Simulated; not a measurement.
# Sc6CoTe2, r2SCAN: a self-consistent calculation at fixed positions

Program: an electronic-structure code (development build), plane waves with its own PAW datasets. The cell is a known structure type with other elements put in, at an estimated volume. It was generated, and needn't be a real material.

## Input

Lengths are in Å, energies in eV and positions fractional. Keys for the starting density, mixing and convergence are left out.

```yaml
crystal:
  lattice:
    - [3.857991, 6.682232, 0.0]
    - [-3.857991, 6.682232, 0.0]
    - [0.0, 0.0, 3.836896]
  atoms:
    - { symbol: Sc, position: [0.242, 0.758, 0.0] }
    - { symbol: Sc, position: [0.758, 0.0, 0.0] }
    - { symbol: Sc, position: [0.0, 0.242, 0.0] }
    - { symbol: Sc, position: [0.6068, 0.3932, 0.5] }
    - { symbol: Sc, position: [0.3932, 0.0, 0.5] }
    - { symbol: Sc, position: [0.0, 0.6068, 0.5] }
    - { symbol: Co, position: [0.0, 0.0, 0.5] }
    - { symbol: Te, position: [0.3333, 0.3334, 0.0] }
    - { symbol: Te, position: [0.6667, 0.6666, 0.0] }
kpoints:
  mp_grid: { grid: [3, 3, 5], shift: [0.0, 0.0, 0.5] }
magnetization:
  spin_polarized: false
scf:
  occupations: { method: fermi_dirac, width: 0.0273 }
  lower_state_search: "off"
hamiltonian:
  pseudopotentials: { kind: paw }
  xc: r2scan
basis:
  ecutwfc: 500
```

## Result

- Free energy: -31970.9464 eV per cell, -3552.3274 eV per atom (its zero depends on the PAW datasets)
- Energy extrapolated to zero smearing: -31970.9315 eV per cell
- Valence electrons: 115
- k-points at the start of the run: 12
- Spin: not polarised

Electrons near each atom are the smooth valence density's integral over a sphere (radii in Å: Sc 1.40, Co 1.39, Te 1.40). The spheres may overlap, only waves up to 11 Å⁻¹ are summed, and the values aren't ionic charges.

| Atom | Electrons |
|---|---|
| Sc 1 | 9.54 |
| Sc 2 | 9.54 |
| Sc 3 | 9.54 |
| Sc 4 | 9.45 |
| Sc 5 | 9.45 |
| Sc 6 | 9.45 |
| Co 7 | 16.66 |
| Te 8 | 14.33 |
| Te 9 | 14.33 |

Long-wave Fourier components of the smooth valence density, as its integral over the cell times exp(-iG·r), in electrons:

| h k l | d, Å | Re | Im |
|---|---|---|---|
| 0 1 0 | 6.682 | 7.09 | 0.00 |
| 1 1 0 | 6.682 | 7.10 | 0.00 |
| 1 0 0 | 6.682 | 7.10 | 0.00 |
| 1 2 0 | 3.858 | 19.8 | -2.43 |
| 1 -1 0 | 3.858 | 19.8 | -2.43 |
| 2 1 0 | 3.858 | 19.8 | 2.43 |
| 0 0 1 | 3.837 | 8.32 | 0.00 |
| 0 2 0 | 3.341 | 6.10 | 0.00 |
| 2 2 0 | 3.341 | 6.09 | 0.00 |
| 2 0 0 | 3.341 | 6.09 | 0.00 |
| 0 1 1 | 3.327 | -12.1 | 0.00 |
| 0 1 -1 | 3.327 | -12.1 | 0.00 |
| 1 0 1 | 3.327 | -12.1 | 0.00 |
| 1 0 -1 | 3.327 | -12.1 | 0.00 |

This state isn't known to be the ground state.
